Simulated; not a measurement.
# Se12Au2Sn2, BLYP: a self-consistent calculation at fixed positions

Program: an electronic-structure code (development build), plane waves with its own PAW datasets. The cell is a slab in vacuum. It was generated, and needn't be a real material.

## Input

Lengths are in Å, energies in eV and positions fractional. Keys for the starting density, mixing and convergence are left out.

```yaml
crystal:
  lattice:
    - [6.914387, 0.0, 0.0]
    - [-2.909858, -5.731423, 0.0]
    - [0.0, 0.0, 26.46044247]
  atoms:
    - { symbol: Se, position: [0.523573, 0.94811, 0.48078336] }
    - { symbol: Se, position: [0.267615, 0.272678, 0.67876577] }
    - { symbol: Se, position: [0.190098, 0.552443, 0.38151056] }
    - { symbol: Se, position: [0.92543, 0.90415, 0.58057073] }
    - { symbol: Se, position: [0.679977, 0.953077, 0.34621121] }
    - { symbol: Se, position: [0.425753, 0.312351, 0.55051011] }
    - { symbol: Se, position: [0.23518, 0.162814, 0.32123424] }
    - { symbol: Se, position: [0.008653, 0.5287, 0.51800776] }
    - { symbol: Se, position: [0.628415, 0.445446, 0.40171404] }
    - { symbol: Se, position: [0.349684, 0.813398, 0.60533272] }
    - { symbol: Se, position: [0.074449, 0.035587, 0.45284022] }
    - { symbol: Se, position: [0.842143, 0.408319, 0.65965134] }
    - { symbol: Au, position: [0.847265, 0.226728, 0.43637405] }
    - { symbol: Au, position: [0.58849, 0.580773, 0.62615298] }
    - { symbol: Sn, position: [0.467827, 0.560909, 0.33571826] }
    - { symbol: Sn, position: [0.230767, 0.93243, 0.53004512] }
kpoints:
  mp_grid: { grid: [3, 3, 1], shift: [0.5, 0.5, 0.0] }
magnetization:
  spin_polarized: false
scf:
  occupations: { method: fermi_dirac }
  lower_state_search: "off"
hamiltonian:
  pseudopotentials: { kind: paw }
  xc: blyp
efield:
  axis: 3
  dipole_correction: true
  amplitude: -0.099
basis:
  ecutwfc: 420
```

## Result

- Free energy: -104181.9690 eV per cell, -6511.3731 eV per atom (its zero depends on the PAW datasets)
- Energy extrapolated to zero smearing: -104181.6198 eV per cell
- Valence electrons: 258
- k-points at the start of the run: 5
- Spin: not polarised

Electrons near each atom are the smooth valence density's integral over a sphere (radii in Å: Se 1.40, Au 1.40, Sn 1.40). The spheres may overlap, only waves up to 11 Å⁻¹ are summed, and the values aren't ionic charges.

| Atom | Electrons |
|---|---|
| Se 1 | 15.07 |
| Se 2 | 14.63 |
| Se 3 | 15.06 |
| Se 4 | 14.91 |
| Se 5 | 15.00 |
| Se 6 | 15.10 |
| Se 7 | 14.85 |
| Se 8 | 14.93 |
| Se 9 | 14.99 |
| Se 10 | 14.89 |
| Se 11 | 14.97 |
| Se 12 | 14.61 |
| Au 13 | 17.88 |
| Au 14 | 17.80 |
| Sn 15 | 12.87 |
| Sn 16 | 13.01 |

Long-wave Fourier components of the smooth valence density, as its integral over the cell times exp(-iG·r), in electrons:

| h k l | d, Å | Re | Im |
|---|---|---|---|
| 0 0 1 | 26.460 | -196 | -5.13 |
| 0 0 2 | 13.230 | 61.5 | 3.78 |
| 0 0 3 | 8.820 | 39.7 | 3.04 |
| 0 0 4 | 6.615 | -51.1 | -8.06 |
| 1 0 0 | 6.165 | -13.5 | -15.1 |
| 1 0 1 | 6.005 | 5.64 | 12.7 |
| 1 0 -1 | 6.005 | 3.34 | 4.19 |
| 0 1 0 | 5.731 | -6.70 | -17.1 |
| 1 -1 0 | 5.668 | 17.1 | -0.58 |
| 0 1 1 | 5.601 | -7.63 | -5.55 |
| 0 1 -1 | 5.601 | 3.66 | 19.7 |
| 1 0 2 | 5.588 | 7.18 | 2.28 |
| 1 0 -2 | 5.588 | 22.0 | 0.50 |
| 1 -1 1 | 5.542 | 22.5 | 4.28 |

This state isn't known to be the ground state.
